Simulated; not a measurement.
# SmB6, r2SCAN: a self-consistent calculation at fixed positions

Program: an electronic-structure code (development build), plane waves with its own PAW datasets. The cell is strained, with displaced atoms. It was generated, and needn't be a real material.

## Input

Lengths are in Å, energies in eV and positions fractional. Keys for the starting density, mixing and convergence are left out.

```yaml
crystal:
  lattice:
    - [4.105749, -0.074595, -0.003965]
    - [-0.074595, 4.037592, -0.06401]
    - [-0.003965, -0.06401, 4.082612]
  atoms:
    - { symbol: Sm, position: [0.503223, 0.499256, 0.49934] }
    - { symbol: B, position: [0.005002, 0.997651, 0.294255] }
    - { symbol: B, position: [0.99769, 0.996635, 0.70617] }
    - { symbol: B, position: [0.295288, 0.001648, 0.000681] }
    - { symbol: B, position: [0.698481, 0.00568, 0.990165] }
    - { symbol: B, position: [0.005438, 0.299537, 0.999316] }
    - { symbol: B, position: [0.999359, 0.702583, 0.00295] }
kpoints:
  mp_grid: { grid: [5, 5, 5], shift: [0.5, 0.0, 0.0] }
magnetization:
  spin_polarized: false
scf:
  occupations: { method: fermi_dirac, width: 0.0112 }
  lower_state_search: standard
hamiltonian:
  pseudopotentials: { kind: paw }
  xc: r2scan
basis:
  ecutwfc: 500
```

## Result

- Free energy: -9196.2593 eV per cell, -1313.7513 eV per atom (its zero depends on the PAW datasets)
- Energy extrapolated to zero smearing: -9196.2583 eV per cell
- Valence electrons: 34
- k-points at the start of the run: 63
- Spin: not polarised

Electrons near each atom are the smooth valence density's integral over a sphere (radii in Å: Sm 1.40, B 1.15). The spheres may overlap, only waves up to 11 Å⁻¹ are summed, and the values aren't ionic charges.

| Atom | Electrons |
|---|---|
| Sm 1 | 13.68 |
| B 2 | 3.74 |
| B 3 | 3.77 |
| B 4 | 3.80 |
| B 5 | 3.70 |
| B 6 | 3.80 |
| B 7 | 3.81 |

Long-wave Fourier components of the smooth valence density, as the integral over the cell of the density times exp(-iG·r), in electrons:

| h k l | d, Å | Re | Im |
|---|---|---|---|
| 1 0 0 | 4.104 | -4.14 | 0.10 |
| 0 0 1 | 4.081 | -4.04 | 0.05 |
| 0 1 0 | 4.034 | -4.14 | -0.06 |
| 1 -1 0 | 2.931 | 9.62 | -0.33 |
| 0 1 -1 | 2.915 | 9.58 | -0.17 |
| 1 0 -1 | 2.898 | 9.70 | -0.23 |
| 1 0 1 | 2.890 | 9.38 | -0.25 |
| 1 1 0 | 2.825 | 9.17 | -0.08 |
| 0 1 1 | 2.825 | 9.27 | 0.09 |
| 1 -1 1 | 2.405 | -8.72 | 0.11 |
| 1 -1 -1 | 2.357 | -8.17 | 0.18 |
| 1 1 -1 | 2.350 | -8.19 | 0.14 |
| 1 1 1 | 2.297 | -8.03 | 0.07 |
| 2 0 0 | 2.052 | 6.81 | -0.32 |

This state isn't known to be the ground state. Spin polarisation was switched off, and a magnetic state may lie much lower.
